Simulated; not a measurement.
# Os2O4, PBE +U: a self-consistent calculation at fixed positions

Program: an electronic-structure code (development build), plane waves with its own PAW datasets. The cell is a known structure type with other elements put in, at an estimated volume. It was generated, and needn't be a real material.

## Input

Lengths are in Å, energies in eV and positions fractional. Keys for the starting density, mixing and convergence are left out.

```yaml
crystal:
  lattice:
    - [4.56464566, 0.0, 0.0]
    - [0.0, 4.56464566, 0.0]
    - [0.0, 0.0, 3.00057748]
  symmetry: { detect: false, time_reversal: true }
  atoms:
    - { symbol: Os, position: [0.0, 0.0, 0.0], spin: 4.0 }
    - { symbol: Os, position: [0.5, 0.5, 0.5], spin: 4.0 }
    - { symbol: O, position: [0.304, 0.304, 0.0] }
    - { symbol: O, position: [0.696, 0.696, 0.0] }
    - { symbol: O, position: [0.804, 0.196, 0.5] }
    - { symbol: O, position: [0.196, 0.804, 0.5] }
kpoints:
  mp_grid: { grid: [4, 4, 6], shift: [0.5, 0.5, 0.5] }
magnetization:
  spin_polarized: true
scf:
  occupations: { method: fermi_dirac, width: 0.0176 }
hamiltonian:
  pseudopotentials: { kind: paw }
  xc: pbe
  hubbard:
    projectors: all-electron-ortho-atomic
    sites: [{ species: Os, l: d, u_eff: 2.23 }]
basis:
  ecutwfc: 420
```

## Result

- Free energy: -25029.7508 eV per cell, -4171.6251 eV per atom (its zero depends on the PAW datasets)
- Energy extrapolated to zero smearing: -25029.7508 eV per cell
- Valence electrons: 56
- k-points at the start of the run: 48
- Spin: collinear
- Total spin moment of the cell: about 0.0 μB

Electrons near each atom are the smooth valence density's integral over a sphere (radii in Å: Os 1.40, O 0.95). The spheres may overlap, only waves up to 11 Å⁻¹ are summed, and the values aren't ionic charges. The spin moments are the program's own, from other spheres that don't overlap.

| Atom | Electrons | Spin moment, μB |
|---|---|---|
| Os 1 | 15.65 | 0.67 |
| Os 2 | 15.65 | -0.67 |
| O 3 | 5.85 | -0.02 |
| O 4 | 5.85 | -0.02 |
| O 5 | 5.85 | 0.02 |
| O 6 | 5.85 | 0.02 |

Long-wave Fourier components of the smooth valence density, as its integral over the cell times exp(-iG·r), in electrons:

| h k l | d, Å | Re | Im |
|---|---|---|---|
| 1 1 0 | 3.228 | 21.2 | 0.00 |
| 1 -1 0 | 3.228 | 21.2 | 0.00 |
| 0 1 1 | 2.507 | 9.49 | 0.00 |
| 0 1 -1 | 2.507 | 9.49 | 0.00 |
| 1 0 1 | 2.507 | 9.49 | 0.00 |
| 1 0 -1 | 2.507 | 9.49 | 0.00 |
| 0 2 0 | 2.282 | 1.95 | 0.00 |
| 2 0 0 | 2.282 | 1.95 | 0.00 |
| 1 1 1 | 2.198 | -11.9 | 0.00 |
| 1 1 -1 | 2.198 | -11.9 | 0.00 |
| 1 -1 1 | 2.198 | 11.9 | 0.00 |
| 1 -1 -1 | 2.198 | 11.9 | 0.00 |
| 1 2 0 | 2.041 | 7.52 | 0.00 |
| 1 -2 0 | 2.041 | -7.52 | 0.00 |

This state isn't known to be the ground state.
